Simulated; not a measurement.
# DyH, PBE +U: a self-consistent calculation at fixed positions

Program: an electronic-structure code (development build), plane waves with its own PAW datasets. The cell is a known structure type with other elements put in, then strained and with its atoms displaced. It was generated, and needn't be a real material.

## Input

Lengths are in Å, energies in eV and positions fractional. Keys for the starting density, mixing and convergence are left out.

```yaml
crystal:
  lattice:
    - [0.060509, 2.432401, 2.570245]
    - [2.464132, 0.174253, 2.456501]
    - [2.609257, 2.463783, 0.029128]
  atoms:
    - { symbol: Dy, position: [0.006336, 0.959923, 0.046312], spin: 5.0 }
    - { symbol: H, position: [0.50754, 0.470818, 0.521573] }
kpoints:
  mp_grid: { grid: [6, 7, 6], shift: [0.0, 0.5, 0.5] }
magnetization:
  spin_polarized: true
scf:
  occupations: { method: fermi_dirac }
hamiltonian:
  pseudopotentials: { kind: paw }
  xc: pbe
  hubbard:
    projectors: all-electron-ortho-atomic
    sites: [{ species: Dy, l: f, u_eff: 3.92 }]
basis:
  ecutwfc: 420
```

## Result

- Free energy: -10621.2962 eV per cell, -5310.6481 eV per atom (its zero depends on the PAW datasets)
- Energy extrapolated to zero smearing: -10621.2716 eV per cell
- Valence electrons: 21
- k-points at the start of the run: 126
- Spin: collinear
- Total spin moment of the cell: about 5.1 μB

Electrons near each atom are the smooth valence density's integral over a sphere (radii in Å: Dy 1.40, H 0.66). The spheres may overlap, only waves up to 11 Å⁻¹ are summed, and the values aren't ionic charges. The spin moments are the program's own, from other spheres that don't overlap.

| Atom | Electrons | Spin moment, μB |
|---|---|---|
| Dy 1 | 17.86 | 4.90 |
| H 2 | 0.64 | -0.01 |

Eigenvalues of the Hubbard occupation matrices (spin up; spin down):

- Dy 1 4f: 1.00 1.00 1.00 1.00 1.00 1.00 1.00; 0.01 0.01 0.01 0.01 0.06 1.00 1.00

Long-wave Fourier components of the smooth valence density, as its integral over the cell times exp(-iG·r), in electrons:

| h k l | d, Å | Re | Im |
|---|---|---|---|
| 1 1 1 | 2.937 | 11.6 | -0.98 |
| 0 0 1 | 2.883 | 11.0 | -3.41 |
| 1 0 0 | 2.834 | 11.3 | -0.45 |
| 0 1 0 | 2.663 | 10.4 | 2.72 |
| 0 1 1 | 2.498 | 11.3 | -0.39 |
| 1 1 0 | 2.494 | 11.1 | 2.33 |
| 1 0 1 | 2.352 | 10.1 | -3.39 |
| 1 0 -1 | 1.799 | 7.55 | 1.87 |
| 1 1 2 | 1.791 | 7.28 | -2.73 |
| 2 1 1 | 1.766 | 7.50 | -0.87 |
| 1 2 1 | 1.733 | 7.22 | 1.26 |
| 0 1 -1 | 1.661 | 5.86 | 3.45 |
| 1 -1 0 | 1.643 | 6.42 | -1.91 |
| 0 1 2 | 1.543 | 5.15 | -1.83 |

This state isn't known to be the ground state. An open f shell has many self-consistent states, and a run often ends in a higher one.
